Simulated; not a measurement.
# La2O2I, a composed functional: a self-consistent calculation at fixed positions

Program: an electronic-structure code (development build), plane waves with its own PAW datasets. The cell is a crystal's, with a point defect. It was generated, and needn't be a real material.

## Input

Lengths are in Å, energies in eV and positions fractional. Keys for the starting density, mixing and convergence are left out.

```yaml
crystal:
  lattice:
    - [4.211032, 0.044618, -0.048559]
    - [0.044618, 4.358323, 0.022441]
    - [-0.106937, 0.04942, 9.380168]
  atoms:
    - { symbol: La, position: [0.028855, 0.523569, 0.118765] }
    - { symbol: La, position: [0.510809, 0.987784, 0.865602] }
    - { symbol: O, position: [0.996786, 0.002105, 0.011061] }
    - { symbol: O, position: [0.454727, 0.493355, 0.003801] }
    - { symbol: I, position: [0.015381, 0.507017, 0.655532] }
kpoints:
  mp_grid: { grid: [4, 4, 2], shift: [0.0, 0.0, 0.0] }
magnetization:
  spin_polarized: false
scf:
  occupations: { method: fermi_dirac, width: 0.0608 }
  lower_state_search: "off"
hamiltonian:
  pseudopotentials: { kind: paw }
  xc: { exchange: r2scan, correlation: pbe }
basis:
  ecutwfc: 500
```

## Result

- Free energy: -21201.7245 eV per cell, -4240.3449 eV per atom (its zero depends on the PAW datasets)
- Energy extrapolated to zero smearing: -21201.6985 eV per cell
- Valence electrons: 51
- k-points at the start of the run: 20
- Spin: not polarised

Electrons near each atom are the smooth valence density's integral over a sphere (radii in Å: La 1.40, O 0.95, I 1.40). The spheres may overlap, only waves up to 11 Å⁻¹ are summed, and the values aren't ionic charges.

| Atom | Electrons |
|---|---|
| La 1 | 8.30 |
| La 2 | 8.08 |
| O 3 | 5.71 |
| O 4 | 5.75 |
| I 5 | 15.11 |

Long-wave Fourier components of the smooth valence density, as its integral over the cell times exp(-iG·r), in electrons:

| h k l | d, Å | Re | Im |
|---|---|---|---|
| 0 0 1 | 9.378 | 16.2 | 13.3 |
| 0 0 2 | 4.689 | 5.77 | -13.5 |
| 0 1 0 | 4.357 | -13.0 | 1.72 |
| 1 0 0 | 4.210 | 12.9 | -3.34 |
| 0 1 1 | 3.968 | 6.26 | -2.08 |
| 0 1 -1 | 3.936 | 6.67 | 2.78 |
| 1 0 -1 | 3.874 | -6.17 | -3.22 |
| 1 0 1 | 3.808 | -6.10 | 0.85 |
| 0 1 2 | 3.209 | 3.87 | 18.0 |
| 0 1 -2 | 3.175 | 2.38 | -18.6 |
| 1 0 -2 | 3.169 | -0.88 | 18.0 |
| 0 0 3 | 3.126 | 13.4 | -0.23 |
| 1 0 2 | 3.097 | -4.91 | -19.4 |
| 1 1 0 | 3.060 | -9.13 | 4.28 |

This state isn't known to be the ground state.
